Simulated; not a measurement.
# Sr2Au2Bi2, a composed functional: a self-consistent calculation at fixed positions

Program: an electronic-structure code (development build), plane waves with its own PAW datasets. The cell is a known structure type with other elements put in, then strained and with its atoms displaced. It was generated, and needn't be a real material.

## Input

Lengths are in Å, energies in eV and positions fractional. Keys for the starting density, mixing and convergence are left out.

```yaml
crystal:
  lattice:
    - [4.984371, 0.02029, 0.003247]
    - [-2.474614, 4.162479, -0.03774]
    - [0.005647, -0.072529, 8.554642]
  atoms:
    - { symbol: Sr, position: [0.996559, 0.001437, 0.004114] }
    - { symbol: Sr, position: [0.008956, 0.993091, 0.490324] }
    - { symbol: Au, position: [0.327788, 0.672458, 0.254593] }
    - { symbol: Au, position: [0.653246, 0.326898, 0.744997] }
    - { symbol: Bi, position: [0.328488, 0.649606, 0.746339] }
    - { symbol: Bi, position: [0.681798, 0.340833, 0.251408] }
kpoints:
  mp_grid: { grid: [3, 3, 1], shift: [0, 0, 0] }
magnetization:
  spin_polarized: false
scf:
  occupations: { method: fermi_dirac }
hamiltonian:
  pseudopotentials: { kind: paw }
  xc:
    exchange: pbe
    correlation: pbe
    exx: { coeff: 0.223, omega: 0.193 }
basis:
  ecutwfc: 420
```

## Result

The hybrid ran on the mesh above. Its free energy and density were then corrected to a 4×4×2 mesh, by adding the change that a PBE run showed between the two meshes.

- Free energy: -58201.4039 eV per cell, -9700.2340 eV per atom (its zero depends on the PAW datasets)
- Valence electrons: 88
- k-points at the start of the run: 5
- Spin: not polarised

Electrons near each atom are the smooth valence density's integral over a sphere (radii in Å: Sr 1.40, Au 1.40, Bi 1.40). The spheres may overlap, only waves up to 11 Å⁻¹ are summed, and the values aren't ionic charges.

| Atom | Electrons |
|---|---|
| Sr 1 | 7.97 |
| Sr 2 | 7.99 |
| Au 3 | 17.88 |
| Au 4 | 17.86 |
| Bi 5 | 12.97 |
| Bi 6 | 12.99 |

Long-wave Fourier components of the smooth valence density, as the integral over the cell of the density times exp(-iG·r), in electrons:

| h k l | d, Å | Re | Im |
|---|---|---|---|
| 0 0 1 | 8.554 | -1.51 | -0.75 |
| 1 0 0 | 4.295 | -12.3 | -0.83 |
| 0 0 2 | 4.277 | -38.1 | 0.07 |
| 1 -1 0 | 4.263 | -12.9 | -0.67 |
| 0 1 0 | 4.172 | -13.2 | -0.18 |
| 1 0 -1 | 3.850 | 6.71 | 3.10 |
| 1 -1 1 | 3.831 | 7.30 | 2.66 |
| 1 0 1 | 3.826 | -5.53 | -1.93 |
| 1 -1 -1 | 3.801 | -6.11 | -1.27 |
| 0 1 -1 | 3.775 | -7.85 | 0.55 |
| 0 1 1 | 3.725 | 8.98 | -1.30 |
| 1 0 -2 | 3.042 | 27.9 | -0.20 |
| 1 -1 2 | 3.035 | 28.4 | 0.28 |
| 1 0 2 | 3.019 | 29.3 | 0.88 |

This state isn't known to be the ground state.
